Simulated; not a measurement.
# Rh8Y4Si8, a composed functional: a self-consistent calculation at fixed positions

Program: an electronic-structure code (development build), plane waves with its own PAW datasets. The cell is strained, with displaced atoms. It was generated, and needn't be a real material.

## Input

Lengths are in Å, energies in eV and positions fractional. Keys for the starting density, mixing and convergence are left out.

```yaml
crystal:
  lattice:
    - [1.971058, 5.942458, 4.882113]
    - [7.918346, 0.035909, -0.057638]
    - [2.024023, 2.023831, -4.956072]
  atoms:
    - { symbol: Rh, position: [0.388753, 0.417911, 0.956186] }
    - { symbol: Rh, position: [0.38456, 0.951371, 0.893785] }
    - { symbol: Rh, position: [0.872146, 0.176102, 0.336173] }
    - { symbol: Rh, position: [0.881763, 0.698872, 0.397781] }
    - { symbol: Rh, position: [0.142942, 0.31409, 0.61053] }
    - { symbol: Rh, position: [0.11001, 0.809733, 0.631557] }
    - { symbol: Rh, position: [0.627024, 0.018421, 0.145444] }
    - { symbol: Rh, position: [0.636362, 0.54874, 0.109268] }
    - { symbol: "Y", position: [0.997282, 0.006376, 0.960364] }
    - { symbol: "Y", position: [0.021115, 0.485516, 0.979698] }
    - { symbol: "Y", position: [0.499942, 0.247406, 0.504538] }
    - { symbol: "Y", position: [0.527767, 0.732148, 0.490458] }
    - { symbol: Si, position: [0.186922, 0.097668, 0.435579] }
    - { symbol: Si, position: [0.181975, 0.59799, 0.449825] }
    - { symbol: Si, position: [0.714529, 0.352212, 0.902854] }
    - { symbol: Si, position: [0.679659, 0.852105, 0.902643] }
    - { symbol: Si, position: [0.311674, 0.125397, 0.12748] }
    - { symbol: Si, position: [0.311481, 0.643428, 0.050398] }
    - { symbol: Si, position: [0.813637, 0.414669, 0.575518] }
    - { symbol: Si, position: [0.792814, 0.934738, 0.541836] }
kpoints:
  mp_grid: { grid: [3, 3, 4], shift: [0.5, 0.0, 0.5] }
magnetization:
  spin_polarized: false
scf:
  occupations: { method: fermi_dirac }
  lower_state_search: "off"
hamiltonian:
  pseudopotentials: { kind: paw }
  xc:
    exchange: { pbe: { weight: 1.0, kappa: 0.785, mu: 0.1989 } }
    correlation: { pbe: { weight: 1.0, beta: 0.0689 } }
basis:
  ecutwfc: 420
```

## Result

- Free energy: -71507.0367 eV per cell, -3575.3518 eV per atom (its zero depends on the PAW datasets)
- Energy extrapolated to zero smearing: -71506.8884 eV per cell
- Valence electrons: 212
- k-points at the start of the run: 18
- Spin: not polarised

Electrons near each atom are the smooth valence density's integral over a sphere (radii in Å: Rh 1.40, Y 1.40, Si 1.40). The spheres may overlap, only waves up to 11 Å⁻¹ are summed, and the values aren't ionic charges.

| Atom | Electrons |
|---|---|
| Rh 1 | 16.76 |
| Rh 2 | 16.76 |
| Rh 3 | 16.77 |
| Rh 4 | 16.82 |
| Rh 5 | 16.67 |
| Rh 6 | 16.78 |
| Rh 7 | 16.91 |
| Rh 8 | 16.63 |
| Y 9 | 8.95 |
| Y 10 | 9.01 |
| Y 11 | 9.02 |
| Y 12 | 9.04 |
| Si 13 | 4.19 |
| Si 14 | 4.08 |
| Si 15 | 4.15 |
| Si 16 | 4.11 |
| Si 17 | 4.12 |
| Si 18 | 4.41 |
| Si 19 | 4.04 |
| Si 20 | 4.66 |

Long-wave Fourier components of the smooth valence density, as its integral over the cell times exp(-iG·r), in electrons:

| h k l | d, Å | Re | Im |
|---|---|---|---|
| 1 0 0 | 7.343 | -0.45 | 3.05 |
| 0 1 0 | 6.942 | 3.15 | -0.51 |
| 1 1 0 | 6.209 | -6.82 | 4.64 |
| 0 1 1 | 5.330 | -5.20 | -5.04 |
| 0 0 1 | 5.093 | 3.85 | -5.70 |
| 1 0 -1 | 4.930 | -77.5 | -8.81 |
| 1 -1 -1 | 4.421 | -10.9 | 5.12 |
| 1 -1 0 | 4.358 | 6.36 | 0.16 |
| 1 1 1 | 4.213 | 5.73 | -6.96 |
| 2 1 0 | 3.829 | 9.05 | 8.52 |
| 1 1 -1 | 3.710 | 1.96 | -3.18 |
| 1 0 1 | 3.700 | 8.18 | 3.51 |
| 0 2 1 | 3.692 | 30.3 | 4.39 |
| 2 0 0 | 3.671 | 16.7 | -3.42 |

This state isn't known to be the ground state.
